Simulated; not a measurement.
# Ga2Mn5C2, PBE: a self-consistent calculation at fixed positions

Program: an electronic-structure code (development build), plane waves with its own PAW datasets. The cell is a crystal's, with a point defect. It was generated, and needn't be a real material.

## Input

Lengths are in Å, energies in eV and positions fractional. Keys for the starting density, mixing and convergence are left out.

```yaml
crystal:
  lattice:
    - [3.731024, -0.017201, -3.863862]
    - [-0.033986, 3.748317, -0.016785]
    - [3.757952, -0.050772, 3.890791]
  atoms:
    - { symbol: Ga, position: [0.997365, 0.008348, 0.002377] }
    - { symbol: Ga, position: [0.500497, 0.991403, 0.498715] }
    - { symbol: Mn, position: [0.251101, 0.501594, 0.740283] }
    - { symbol: Mn, position: [0.750447, 0.487124, 0.261892] }
    - { symbol: Mn, position: [0.003102, 0.007077, 0.482948] }
    - { symbol: Mn, position: [0.499978, 0.011493, 0.99237] }
    - { symbol: Mn, position: [0.255401, 0.495191, 0.254274] }
    - { symbol: C, position: [0.992831, 0.501469, 0.497194] }
    - { symbol: C, position: [0.496392, 0.494122, 0.997635] }
kpoints:
  mp_grid: { grid: [4, 5, 4], shift: [0.0, 0.0, 0.0] }
magnetization:
  spin_polarized: false
scf:
  occupations: { method: methfessel_paxton, width: 0.1813 }
  lower_state_search: "off"
hamiltonian:
  pseudopotentials: { kind: paw }
  xc: pbe
total_charge: 1
basis:
  ecutwfc: 420
```

## Result

- Free energy: -27574.8225 eV per cell, -3063.8692 eV per atom (its zero depends on the PAW datasets)
- Energy extrapolated to zero smearing: -27574.8203 eV per cell
- Valence electrons: 108
- k-points at the start of the run: 42
- Spin: not polarised

Electrons near each atom are the smooth valence density's integral over a sphere (radii in Å: Ga 1.40, Mn 1.40, C 1.06). The spheres may overlap, only waves up to 11 Å⁻¹ are summed, and the values aren't ionic charges.

| Atom | Electrons |
|---|---|
| Ga 1 | 12.03 |
| Ga 2 | 12.11 |
| Mn 3 | 15.14 |
| Mn 4 | 15.25 |
| Mn 5 | 15.22 |
| Mn 6 | 15.17 |
| Mn 7 | 15.12 |
| C 8 | 4.29 |
| C 9 | 4.19 |

Long-wave Fourier components of the smooth valence density, as its integral over the cell times exp(-iG·r), in electrons:

| h k l | d, Å | Re | Im |
|---|---|---|---|
| 0 0 1 | 5.405 | -2.10 | -14.2 |
| 1 0 0 | 5.368 | -0.52 | -13.1 |
| 1 0 -1 | 3.877 | -20.7 | 2.06 |
| 0 1 0 | 3.748 | 2.75 | -2.64 |
| 1 0 1 | 3.744 | 2.81 | -1.38 |
| 0 1 -1 | 3.108 | 3.08 | -11.0 |
| 1 -1 0 | 3.083 | -0.23 | 11.0 |
| 1 1 0 | 3.063 | 1.04 | 9.80 |
| 0 1 1 | 3.053 | 0.45 | 8.20 |
| 1 1 -1 | 2.706 | 11.5 | 3.66 |
| 0 0 2 | 2.703 | 11.4 | 3.82 |
| 2 0 0 | 2.684 | 11.4 | 1.02 |
| 1 -1 -1 | 2.683 | 11.4 | 0.41 |
| 1 -1 1 | 2.673 | -7.40 | -2.23 |

This state isn't known to be the ground state.
